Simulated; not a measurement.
# BSn3Au, LDA with spin-orbit coupling: a self-consistent calculation at fixed positions

Program: an electronic-structure code (development build), plane waves with its own PAW datasets. The cell is a crystal's, with a point defect. It was generated, and needn't be a real material.

## Input

Lengths are in Å, energies in eV and positions fractional. Keys for the starting density, mixing and convergence are left out.

```yaml
crystal:
  lattice:
    - [0.001299, 4.516589, -0.005527]
    - [4.534706, 0.001299, 0.007828]
    - [2.2593, 2.265088, -5.019851]
  atoms:
    - { symbol: B, position: [0.984061, 0.992539, 0.027786] }
    - { symbol: Sn, position: [0.332859, 0.381512, 0.286977] }
    - { symbol: Sn, position: [0.574831, 0.579341, 0.791133] }
    - { symbol: Au, position: [0.308086, 0.792293, 0.456423] }
    - { symbol: Sn, position: [0.761162, 0.21094, 0.500513] }
kpoints:
  mp_grid: { grid: [5, 4, 4], shift: [0.0, 0.0, 0.5] }
magnetization:
  noncollinear: true
  spin_orbit: true
scf:
  occupations: { method: fermi_dirac }
hamiltonian:
  pseudopotentials: { kind: paw_fr }
  xc: lda
basis:
  ecutwfc: 420
```

## Result

- Free energy: -30687.8721 eV per cell, -6137.5744 eV per atom (its zero depends on the PAW datasets)
- Energy extrapolated to zero smearing: -30687.8381 eV per cell
- Valence electrons: 64
- k-points at the start of the run: 40
- Spin: spinor wavefunctions, with every site's spin moment under 0.01 μB

Electrons near each atom are the smooth valence density's integral over a sphere (radii in Å: B 1.15, Sn 1.40, Au 1.40). The spheres may overlap, only waves up to 11 Å⁻¹ are summed, and the values aren't ionic charges.

| Atom | Electrons |
|---|---|
| B 1 | 1.96 |
| Sn 2 | 13.01 |
| Sn 3 | 12.56 |
| Au 4 | 18.19 |
| Sn 5 | 12.67 |

Long-wave Fourier components of the smooth valence density, as its integral over the cell times exp(-iG·r), in electrons:

| h k l | d, Å | Re | Im |
|---|---|---|---|
| 0 0 1 | 5.021 | -23.9 | -4.66 |
| 0 1 0 | 4.138 | -8.34 | 2.20 |
| 0 1 1 | 4.128 | -12.5 | -3.40 |
| 1 0 1 | 4.123 | -11.8 | 3.54 |
| 1 0 0 | 4.115 | -16.8 | -7.45 |
| 1 1 1 | 3.201 | -2.05 | 5.64 |
| 1 -1 0 | 3.199 | -2.36 | 6.80 |
| 1 -1 1 | 2.703 | 20.6 | -0.81 |
| 1 1 0 | 2.700 | 19.2 | -3.68 |
| 1 1 2 | 2.698 | 16.3 | 0.34 |
| 0 1 -1 | 2.697 | 1.59 | 1.34 |
| 1 -1 -1 | 2.693 | 16.0 | -6.64 |
| 1 0 2 | 2.692 | 13.6 | -5.24 |
| 0 1 2 | 2.689 | 10.7 | -1.55 |

This state isn't known to be the ground state.
